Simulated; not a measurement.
# Au4Gd2, PBE: a self-consistent calculation at fixed positions

Program: an electronic-structure code (development build), plane waves with its own PAW datasets. The cell is a known structure type with other elements put in, at an estimated volume. It was generated, and needn't be a real material.

## Input

Lengths are in Å, energies in eV and positions fractional. Keys for the starting density, mixing and convergence are left out.

```yaml
crystal:
  lattice:
    - [1.87979286, 5.63937858, -4.57039709]
    - [3.75958572, 0.0, 0.0]
    - [-1.87979286, 1.87979286, 4.57039709]
  atoms:
    - { symbol: Au, position: [0.3335, 0.333, 0.9995] }
    - { symbol: Au, position: [0.8335, 0.333, 0.4995] }
    - { symbol: Au, position: [0.1665, 0.667, 0.5005] }
    - { symbol: Au, position: [0.6665, 0.667, 0.0005] }
    - { symbol: Gd, position: [0.0, 0.0, 0.0] }
    - { symbol: Gd, position: [0.5, 0.0, 0.5] }
kpoints:
  mp_grid: { grid: [3, 5, 4], shift: [0.0, 0.5, 0.5] }
magnetization:
  spin_polarized: true
scf:
  occupations: { method: fermi_dirac }
hamiltonian:
  pseudopotentials: { kind: paw }
  xc: pbe
basis:
  ecutwfc: 420
```

## Result

- Free energy: -71266.7491 eV per cell, -11877.7915 eV per atom (its zero depends on the PAW datasets)
- Energy extrapolated to zero smearing: -71266.6911 eV per cell
- Valence electrons: 112
- k-points at the start of the run: 30
- Spin: collinear
- Total spin moment of the cell: about 14.1 μB

Electrons near each atom are the smooth valence density's integral over a sphere (radii in Å: Au 1.40, Gd 1.40). The spheres may overlap, only waves up to 11 Å⁻¹ are summed, and the values aren't ionic charges. The spin moments are the program's own, from other spheres that don't overlap.

| Atom | Electrons | Spin moment, μB |
|---|---|---|
| Au 1 | 17.86 | -0.01 |
| Au 2 | 17.86 | -0.01 |
| Au 3 | 17.86 | -0.01 |
| Au 4 | 17.86 | -0.01 |
| Gd 5 | 15.74 | 6.95 |
| Gd 6 | 15.74 | 6.95 |

Long-wave Fourier components of the smooth valence density, as its integral over the cell times exp(-iG·r), in electrons:

| h k l | d, Å | Re | Im |
|---|---|---|---|
| 1 0 -1 | 4.570 | -3.35 | 0.00 |
| 0 1 0 | 3.477 | -2.95 | 0.00 |
| 1 0 1 | 3.477 | -2.94 | 0.00 |
| 1 1 -1 | 3.477 | -2.95 | 0.00 |
| 2 0 0 | 3.477 | -2.94 | 0.00 |
| 1 -1 1 | 2.658 | 60.1 | 0.00 |
| 2 1 0 | 2.658 | 60.1 | 0.00 |
| 0 0 2 | 2.367 | 52.5 | 0.00 |
| 1 -1 -1 | 2.367 | 52.5 | 0.00 |
| 2 1 -2 | 2.367 | 52.5 | 0.00 |
| 3 0 -1 | 2.367 | 52.4 | 0.00 |
| 1 1 1 | 2.298 | -1.53 | 0.00 |
| 2 -1 0 | 2.298 | -1.54 | 0.00 |
| 0 1 -2 | 2.298 | -1.54 | 0.00 |

This state isn't known to be the ground state.
